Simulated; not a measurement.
# Ca4H8, a composed functional: a self-consistent calculation at fixed positions

Program: an electronic-structure code (development build), plane waves with its own PAW datasets. The cell matches entry 4030809 of the Crystallography Open Database, at 1.007 times its volume per atom.

## Input

Lengths are in Å, energies in eV and positions fractional. Keys for the starting density, mixing and convergence are left out.

```yaml
crystal:
  lattice:
    - [6.008905, 0.0, 0.0]
    - [0.0, 3.606345, 0.0]
    - [0.0, 0.0, 6.821786]
  atoms:
    - { symbol: Ca, position: [0.2606, 0.25, 0.8906] }
    - { symbol: Ca, position: [0.2394, 0.75, 0.3906] }
    - { symbol: Ca, position: [0.7606, 0.25, 0.6094] }
    - { symbol: Ca, position: [0.7394, 0.75, 0.1094] }
    - { symbol: H, position: [0.63, 0.25, 0.96] }
    - { symbol: H, position: [0.87, 0.75, 0.46] }
    - { symbol: H, position: [0.13, 0.25, 0.54] }
    - { symbol: H, position: [0.37, 0.75, 0.04] }
    - { symbol: H, position: [0.98, 0.25, 0.16] }
    - { symbol: H, position: [0.52, 0.75, 0.66] }
    - { symbol: H, position: [0.48, 0.25, 0.34] }
    - { symbol: H, position: [0.02, 0.75, 0.84] }
kpoints:
  mp_grid: { grid: [3, 5, 3], shift: [0.5, 0.5, 0.0] }
magnetization:
  spin_polarized: false
scf:
  occupations: { method: methfessel_paxton, width: 0.018 }
  lower_state_search: "off"
hamiltonian:
  pseudopotentials: { kind: paw }
  xc:
    exchange: { pbe: { weight: 1.0, kappa: 0.79, mu: 0.2582 } }
    correlation: lda
basis:
  ecutwfc: 420
```

## Result

- Free energy: -7531.4279 eV per cell, -627.6190 eV per atom (its zero depends on the PAW datasets)
- Energy extrapolated to zero smearing: -7531.4279 eV per cell
- Valence electrons: 48
- k-points at the start of the run: 12
- Spin: not polarised

Electrons near each atom are the smooth valence density's integral over a sphere (radii in Å: Ca 1.40, H 0.66). The spheres may overlap, only waves up to 11 Å⁻¹ are summed, and the values aren't ionic charges.

| Atom | Electrons |
|---|---|
| Ca 1 | 8.45 |
| Ca 2 | 8.45 |
| Ca 3 | 8.45 |
| Ca 4 | 8.45 |
| H 5 | 0.73 |
| H 6 | 0.73 |
| H 7 | 0.73 |
| H 8 | 0.73 |
| H 9 | 0.68 |
| H 10 | 0.68 |
| H 11 | 0.68 |
| H 12 | 0.68 |

Long-wave Fourier components of the smooth valence density, as its integral over the cell times exp(-iG·r), in electrons:

| h k l | d, Å | Re | Im |
|---|---|---|---|
| 1 0 1 | 4.509 | -2.09 | 0.00 |
| 1 0 -1 | 4.509 | -2.09 | 0.00 |
| 0 0 2 | 3.411 | 6.69 | 0.00 |
| 0 1 1 | 3.188 | 12.9 | 0.00 |
| 0 1 -1 | 3.188 | -12.9 | 0.00 |
| 2 0 0 | 3.005 | -19.3 | 0.00 |
| 1 0 2 | 2.966 | 21.1 | 0.00 |
| 1 0 -2 | 2.966 | -21.1 | 0.00 |
| 1 1 1 | 2.816 | -13.9 | 0.00 |
| 1 1 -1 | 2.816 | -13.9 | 0.00 |
| 1 -1 1 | 2.816 | 13.9 | 0.00 |
| 1 -1 -1 | 2.816 | 13.9 | 0.00 |
| 2 0 1 | 2.750 | -0.20 | 0.00 |
| 2 0 -1 | 2.750 | 0.20 | 0.00 |

This state isn't known to be the ground state.
